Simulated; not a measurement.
# CeSn3, r2SCANh: a self-consistent calculation at fixed positions

Program: an electronic-structure code (development build), plane waves with its own PAW datasets. The cell is a known structure type with other elements put in, at an estimated volume. It was generated, and needn't be a real material.

## Input

Lengths are in Å, energies in eV and positions fractional. Keys for the starting density, mixing and convergence are left out.

```yaml
crystal:
  lattice:
    - [4.684965, 0.0, 0.0]
    - [0.0, 4.684965, 0.0]
    - [0.0, 0.0, 4.684965]
  atoms:
    - { symbol: Ce, position: [0.0, 0.0, 0.0], spin: 1.0 }
    - { symbol: Sn, position: [0.0, 0.5, 0.5] }
    - { symbol: Sn, position: [0.5, 0.0, 0.5] }
    - { symbol: Sn, position: [0.5, 0.5, 0.0] }
kpoints:
  mp_grid: { grid: [2, 2, 2], shift: [0, 0, 0] }
magnetization:
  spin_polarized: true
scf:
  occupations: { method: fermi_dirac }
hamiltonian:
  pseudopotentials: { kind: paw }
  xc: r2scanh
basis:
  ecutwfc: 500
```

## Result

The hybrid ran on the mesh above. Its free energy and density were then corrected to a 4×4×4 mesh, by adding the change that an r2SCAN run showed between the two meshes.

- Free energy: -24707.0922 eV per cell, -6176.7731 eV per atom (its zero depends on the PAW datasets)
- Valence electrons: 54
- Spin: collinear
- Total spin moment of the cell: about 0.8 μB

Electrons near each atom are the smooth valence density's integral over a sphere (radii in Å: Ce 1.40, Sn 1.40). The spheres may overlap, only waves up to 11 Å⁻¹ are summed, and the values aren't ionic charges. The spin moments are the program's own, from other spheres that don't overlap.

| Atom | Electrons | Spin moment, μB |
|---|---|---|
| Ce 1 | 9.36 | 0.93 |
| Sn 2 | 12.26 | -0.01 |
| Sn 3 | 12.25 | -0.05 |
| Sn 4 | 12.25 | -0.05 |

Long-wave Fourier components of the smooth valence density, as its integral over the cell times exp(-iG·r), in electrons:

| h k l | d, Å | Re | Im |
|---|---|---|---|
| 0 0 1 | 4.685 | -3.11 | 0.00 |
| 0 1 0 | 4.685 | -3.11 | 0.00 |
| 1 0 0 | 4.685 | -3.12 | 0.00 |
| 0 1 1 | 3.313 | -3.57 | 0.00 |
| 0 1 -1 | 3.313 | -3.57 | 0.00 |
| 1 0 1 | 3.313 | -3.59 | 0.00 |
| 1 0 -1 | 3.313 | -3.59 | 0.00 |
| 1 1 0 | 3.313 | -3.59 | 0.00 |
| 1 -1 0 | 3.313 | -3.59 | 0.00 |
| 1 1 1 | 2.705 | 25.9 | 0.00 |
| 1 1 -1 | 2.705 | 25.9 | 0.00 |
| 1 -1 1 | 2.705 | 25.9 | 0.00 |
| 1 -1 -1 | 2.705 | 25.9 | 0.00 |
| 0 0 2 | 2.342 | 21.6 | 0.00 |

This state isn't known to be the ground state. A hybrid can settle in a wrong state on a partly filled d or f shell, so these values are doubtful.
